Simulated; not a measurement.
# Ta2P2, ωPBEh: a self-consistent calculation at fixed positions

Program: an electronic-structure code (development build), plane waves with its own PAW datasets. The cell matches entry 9008974 of the Crystallography Open Database, at 0.978 times its volume per atom.

## Input

Lengths are in Å, energies in eV and positions fractional. Keys for the starting density, mixing and convergence are left out.

```yaml
crystal:
  lattice:
    - [0.0, 3.305645, 0.0]
    - [3.305645, 0.0, 0.0]
    - [1.652823, 1.652823, -5.653348]
  atoms:
    - { symbol: Ta, position: [0.0, 0.0, 0.0] }
    - { symbol: Ta, position: [0.75, 0.25, 0.5] }
    - { symbol: P, position: [0.5, 0.5, 0.0] }
    - { symbol: P, position: [0.25, 0.75, 0.5] }
kpoints:
  mp_grid: { grid: [4, 4, 2], shift: [0, 0, 0] }
magnetization:
  spin_polarized: false
scf:
  occupations: { method: fermi_dirac }
hamiltonian:
  pseudopotentials: { kind: paw }
  xc: wpbeh
basis:
  ecutwfc: 420
```

## Result

The hybrid ran on the mesh above. Its free energy and density were then corrected to a 6×6×3 mesh, by adding the change that a PBE run showed between the two meshes.

- Free energy: -21360.0387 eV per cell, -5340.0097 eV per atom (its zero depends on the PAW datasets)
- Valence electrons: 36
- k-points at the start of the run: 14
- Spin: not polarised

Electrons near each atom are the smooth valence density's integral over a sphere (radii in Å: Ta 1.40, P 1.39). The spheres may overlap, only waves up to 11 Å⁻¹ are summed, and the values aren't ionic charges.

| Atom | Electrons |
|---|---|
| Ta 1 | 11.59 |
| Ta 2 | 11.59 |
| P 3 | 5.32 |
| P 4 | 5.32 |

Long-wave Fourier components of the smooth valence density, as its integral over the cell times exp(-iG·r), in electrons:

| h k l | d, Å | Re | Im |
|---|---|---|---|
| 0 1 0 | 3.173 | 5.00 | -5.00 |
| 0 1 1 | 3.173 | 4.99 | 4.99 |
| 1 0 0 | 3.173 | 5.00 | 5.00 |
| 1 0 1 | 3.173 | 4.99 | -4.99 |
| 0 0 2 | 2.827 | 15.3 | 0.00 |
| 0 1 -1 | 2.485 | 3.96 | 3.96 |
| 1 0 -1 | 2.485 | 3.96 | -3.96 |
| 0 1 2 | 2.485 | 3.96 | -3.96 |
| 1 0 2 | 2.485 | 3.96 | 3.96 |
| 1 1 0 | 2.160 | 8.96 | 0.00 |
| 1 1 2 | 2.160 | 8.95 | 0.00 |
| 1 -1 1 | 2.160 | 8.96 | 0.00 |
| 1 -1 -1 | 2.160 | 8.96 | 0.00 |
| 0 1 -2 | 1.866 | 2.73 | -2.73 |

This state isn't known to be the ground state.
